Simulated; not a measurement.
# PCa3I3, PBE: a self-consistent calculation at fixed positions

Program: an electronic-structure code (development build), plane waves with its own PAW datasets. The cell is a known structure type with other elements put in, then strained and with its atoms displaced. It was generated, and needn't be a real material.

## Input

Lengths are in Å, energies in eV and positions fractional. Keys for the starting density, mixing and convergence are left out.

```yaml
crystal:
  lattice:
    - [6.245336, -0.01585, 0.057645]
    - [-0.01585, 6.196373, 0.111647]
    - [0.057645, 0.111647, 6.061444]
  atoms:
    - { symbol: P, position: [0.021794, 0.993115, 0.020608] }
    - { symbol: Ca, position: [0.523764, 0.007713, 0.991954] }
    - { symbol: Ca, position: [0.024439, 0.476971, 0.000978] }
    - { symbol: Ca, position: [0.03361, 0.994397, 0.509248] }
    - { symbol: I, position: [0.005998, 0.515421, 0.527878] }
    - { symbol: I, position: [0.48945, 0.994191, 0.473672] }
    - { symbol: I, position: [0.488809, 0.500637, 0.019502] }
kpoints:
  mp_grid: { grid: [3, 3, 3], shift: [0.5, 0.5, 0.0] }
magnetization:
  spin_polarized: false
scf:
  occupations: { method: fermi_dirac }
  lower_state_search: "off"
hamiltonian:
  pseudopotentials: { kind: paw }
  xc: pbe
basis:
  ecutwfc: 420
```

## Result

- Free energy: -28754.4136 eV per cell, -4107.7734 eV per atom (its zero depends on the PAW datasets)
- Energy extrapolated to zero smearing: -28754.4135 eV per cell
- Valence electrons: 86
- k-points at the start of the run: 14
- Spin: not polarised

Electrons near each atom are the smooth valence density's integral over a sphere (radii in Å: P 1.39, Ca 1.40, I 1.40). The spheres may overlap, only waves up to 11 Å⁻¹ are summed, and the values aren't ionic charges.

| Atom | Electrons |
|---|---|
| P 1 | 4.34 |
| Ca 2 | 8.41 |
| Ca 3 | 8.45 |
| Ca 4 | 8.45 |
| I 5 | 15.21 |
| I 6 | 15.22 |
| I 7 | 15.20 |

Long-wave Fourier components of the smooth valence density, as the integral over the cell of the density times exp(-iG·r), in electrons:

| h k l | d, Å | Re | Im |
|---|---|---|---|
| 1 0 0 | 6.244 | -2.48 | -4.99 |
| 0 1 0 | 6.193 | -2.20 | 0.92 |
| 0 0 1 | 6.058 | -2.05 | -1.36 |
| 0 1 1 | 4.412 | -16.9 | -5.68 |
| 1 -1 0 | 4.410 | -16.7 | 0.27 |
| 1 0 1 | 4.390 | -16.7 | 7.08 |
| 1 1 0 | 4.385 | -16.6 | 1.18 |
| 1 0 -1 | 4.308 | -16.2 | -4.15 |
| 0 1 -1 | 4.254 | -16.4 | -0.71 |
| 1 1 1 | 3.620 | 17.7 | 0.85 |
| 1 -1 -1 | 3.587 | 18.2 | 7.35 |
| 1 -1 1 | 3.544 | 18.3 | 3.76 |
| 1 1 -1 | 3.488 | 17.9 | 4.31 |
| 2 0 0 | 3.122 | 49.5 | -4.28 |

This state isn't known to be the ground state.
